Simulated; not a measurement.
# AuOK3, r2SCAN with spin-orbit coupling: a self-consistent calculation at fixed positions

Program: an electronic-structure code (development build), plane waves with its own PAW datasets. The cell is strained, with displaced atoms. It was generated, and needn't be a real material.

## Input

Lengths are in Å, energies in eV and positions fractional. Keys for the starting density, mixing and convergence are left out.

```yaml
crystal:
  lattice:
    - [5.269305, -0.104865, 0.110388]
    - [-0.104865, 5.324876, -0.033592]
    - [0.110388, -0.033592, 4.968108]
  atoms:
    - { symbol: Au, position: [0.991453, 0.018583, 0.979334] }
    - { symbol: O, position: [0.532868, 0.492869, 0.486689] }
    - { symbol: K, position: [0.522096, 0.461338, 0.017475] }
    - { symbol: K, position: [0.964865, 0.486583, 0.490838] }
    - { symbol: K, position: [0.557329, 0.976767, 0.503546] }
kpoints:
  mp_grid: { grid: [4, 4, 4], shift: [0.5, 0.0, 0.0] }
magnetization:
  noncollinear: true
  spin_orbit: true
scf:
  occupations: { method: fermi_dirac }
hamiltonian:
  pseudopotentials: { kind: paw_fr }
  xc: r2scan
basis:
  ecutwfc: 500
```

## Result

- Free energy: -18333.9558 eV per cell, -3666.7912 eV per atom (its zero depends on the PAW datasets)
- Energy extrapolated to zero smearing: -18333.9524 eV per cell
- Valence electrons: 52
- k-points at the start of the run: 32
- Spin: spinor wavefunctions, with every site's spin moment under 0.01 μB

Electrons near each atom are the smooth valence density's integral over a sphere (radii in Å: Au 1.40, O 0.95, K 1.40). The spheres may overlap, only waves up to 11 Å⁻¹ are summed, and the values aren't ionic charges.

| Atom | Electrons |
|---|---|
| Au 1 | 17.80 |
| O 2 | 5.61 |
| K 3 | 7.95 |
| K 4 | 7.95 |
| K 5 | 7.88 |

Long-wave Fourier components of the smooth valence density, as the integral over the cell of the density times exp(-iG·r), in electrons:

| h k l | d, Å | Re | Im |
|---|---|---|---|
| 0 1 0 | 5.321 | 3.19 | -3.48 |
| 1 0 0 | 5.263 | 3.60 | 7.13 |
| 0 0 1 | 4.964 | 2.89 | 0.59 |
| 1 -1 0 | 3.817 | 13.5 | 0.96 |
| 1 0 1 | 3.691 | 12.9 | -0.48 |
| 1 1 0 | 3.671 | 13.5 | -1.56 |
| 0 1 -1 | 3.652 | 13.2 | -6.40 |
| 0 1 1 | 3.609 | 13.0 | 0.16 |
| 1 0 -1 | 3.537 | 12.3 | -5.10 |
| 1 -1 1 | 3.086 | 21.1 | 0.30 |
| 1 1 1 | 2.983 | 21.8 | 1.72 |
| 1 -1 -1 | 2.970 | 21.6 | -1.33 |
| 1 1 -1 | 2.921 | 21.4 | 0.18 |
| 0 2 0 | 2.661 | 27.0 | 2.08 |

This state isn't known to be the ground state.
